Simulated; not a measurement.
# Y, r2SCAN: a self-consistent calculation at fixed positions

Program: an electronic-structure code (development build), plane waves with its own PAW datasets. The system is an isolated atom, molecule or cluster in a periodic box.

## Input

Lengths are in Å, energies in eV and positions fractional. Keys for the starting density, mixing and convergence are left out.

```yaml
crystal:
  lattice:
    - [9.035892, 0.0, 0.0]
    - [0.0, 8.409589, 0.0]
    - [0.0, 0.0, 8.592777]
  atoms:
    - { symbol: "Y", position: [0.5, 0.5, 0.5], spin: 1.0 }
kpoints:
  mp_grid: { grid: [1, 1, 1], shift: [0.0, 0.0, 0.0] }
magnetization:
  spin_polarized: true
scf:
  occupations: { method: fermi_dirac }
hamiltonian:
  pseudopotentials: { kind: paw }
  xc: r2scan
basis:
  ecutwfc: 500
```

## Result

- Free energy: -3855.7791 eV per cell, -3855.7791 eV per atom (its zero depends on the PAW datasets)
- Energy extrapolated to zero smearing: -3855.7773 eV per cell
- Valence electrons: 11
- k-points at the start of the run: 1
- Spin: collinear
- Total spin moment of the cell: about 1.0 μB

Electrons near each atom are the smooth valence density's integral over a sphere (radii in Å: Y 1.40). The spheres may overlap, only waves up to 11 Å⁻¹ are summed, and the values aren't ionic charges. The spin moments are the program's own, from other spheres that don't overlap.

| Atom | Electrons | Spin moment, μB |
|---|---|---|
| Y 1 | 8.74 | 0.99 |

Long-wave Fourier components of the smooth valence density, as its integral over the cell times exp(-iG·r), in electrons:

| h k l | d, Å | Re | Im |
|---|---|---|---|
| 1 0 0 | 9.036 | -9.75 | 0.00 |
| 0 0 1 | 8.593 | -9.63 | 0.00 |
| 0 1 0 | 8.410 | -9.58 | 0.00 |
| 1 0 1 | 6.227 | 8.66 | 0.00 |
| 1 0 -1 | 6.227 | 8.66 | 0.00 |
| 1 1 0 | 6.156 | 8.65 | 0.00 |
| 1 -1 0 | 6.156 | 8.65 | 0.00 |
| 0 1 1 | 6.010 | 8.56 | 0.00 |
| 0 1 -1 | 6.010 | 8.56 | 0.00 |
| 1 1 1 | 5.004 | -7.80 | 0.00 |
| 1 1 -1 | 5.004 | -7.80 | 0.00 |
| 1 -1 1 | 5.004 | -7.80 | 0.00 |
| 1 -1 -1 | 5.004 | -7.80 | 0.00 |
| 2 0 0 | 4.518 | 7.44 | 0.00 |

This state isn't known to be the ground state.
